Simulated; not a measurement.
# NiSbMn, LDA: a self-consistent calculation at fixed positions

Program: an electronic-structure code (development build), plane waves with its own PAW datasets. The cell is a known structure type with other elements put in, at an estimated volume, with no exact symmetry. It was generated, and needn't be a real material.

## Input

Lengths are in Å, energies in eV and positions fractional. Keys for the starting density, mixing and convergence are left out.

```yaml
crystal:
  lattice:
    - [-0.058693, 3.048199, 2.945462]
    - [2.994915, -0.059352, 2.946122]
    - [3.020427, 3.07437, -0.084864]
  atoms:
    - { symbol: Ni, position: [0.215439, 0.329527, 0.200965], spin: 1.52, spin_axis: [0.0, 0.0, 1.0] }
    - { symbol: Sb, position: [0.388018, 0.444621, 0.581879] }
    - { symbol: Mn, position: [0.11321, 0.948321, 0.979017], spin: 3.41, spin_axis: [0.95443, 0.0, 0.29844] }
kpoints:
  mp_grid: { grid: [5, 5, 5], shift: [0.0, 0.5, 0.5] }
magnetization:
  noncollinear: true
  spin_orbit: false
scf:
  occupations: { method: cold, width: 0.0602 }
hamiltonian:
  pseudopotentials: { kind: paw }
  xc: lda
basis:
  ecutwfc: 420
```

## Result

The moments were held by a constraint that the input above leaves out: spin_locking {"lock_directions": true}.

- Free energy: -15948.3570 eV per cell, -5316.1190 eV per atom (its zero depends on the PAW datasets)
- Energy extrapolated to zero smearing: -15948.3566 eV per cell
- Valence electrons: 48
- k-points at the start of the run: 63
- Spin: spinor wavefunctions
- Total spin moment of the cell: about (3.7, 0.0, 1.3) μB

Electrons near each atom are the smooth valence density's integral over a sphere (radii in Å: Ni 1.38, Sb 1.40, Mn 1.40). The spheres may overlap, only waves up to 11 Å⁻¹ are summed, and the values aren't ionic charges. The spin moments are the program's own, under a smooth weight round each atom that overlaps its neighbours', so an atom can show some of a neighbour's spin and they needn't add up to the total.

| Atom | Electrons | Spin moment (x, y, z), μB |
|---|---|---|
| Ni 1 | 18.11 | 0.08, 0.00, 0.16 |
| Sb 2 | 13.46 | 0.03, 0.00, 0.01 |
| Mn 3 | 14.50 | 3.23, 0.00, 1.01 |

Long-wave Fourier components of the smooth valence density, as its integral over the cell times exp(-iG·r), in electrons:

| h k l | d, Å | Re | Im |
|---|---|---|---|
| 0 0 1 | 3.561 | 6.97 | -7.50 |
| 1 0 0 | 3.520 | 4.07 | -28.2 |
| 0 1 0 | 3.519 | -5.76 | -12.6 |
| 1 1 1 | 3.429 | 1.98 | 6.58 |
| 1 0 1 | 3.090 | 5.79 | -11.1 |
| 0 1 1 | 3.036 | 4.73 | 5.76 |
| 1 1 0 | 2.986 | 0.83 | 7.55 |
| 0 1 -1 | 2.179 | 19.8 | -1.70 |
| 1 -1 0 | 2.178 | 18.7 | 2.58 |
| 1 0 -1 | 2.160 | 18.6 | -1.14 |
| 1 1 2 | 2.153 | 24.8 | 2.80 |
| 2 1 1 | 2.118 | 17.2 | 1.95 |
| 1 2 1 | 2.100 | 21.3 | 0.31 |
| 1 -1 1 | 1.870 | 7.50 | -9.70 |
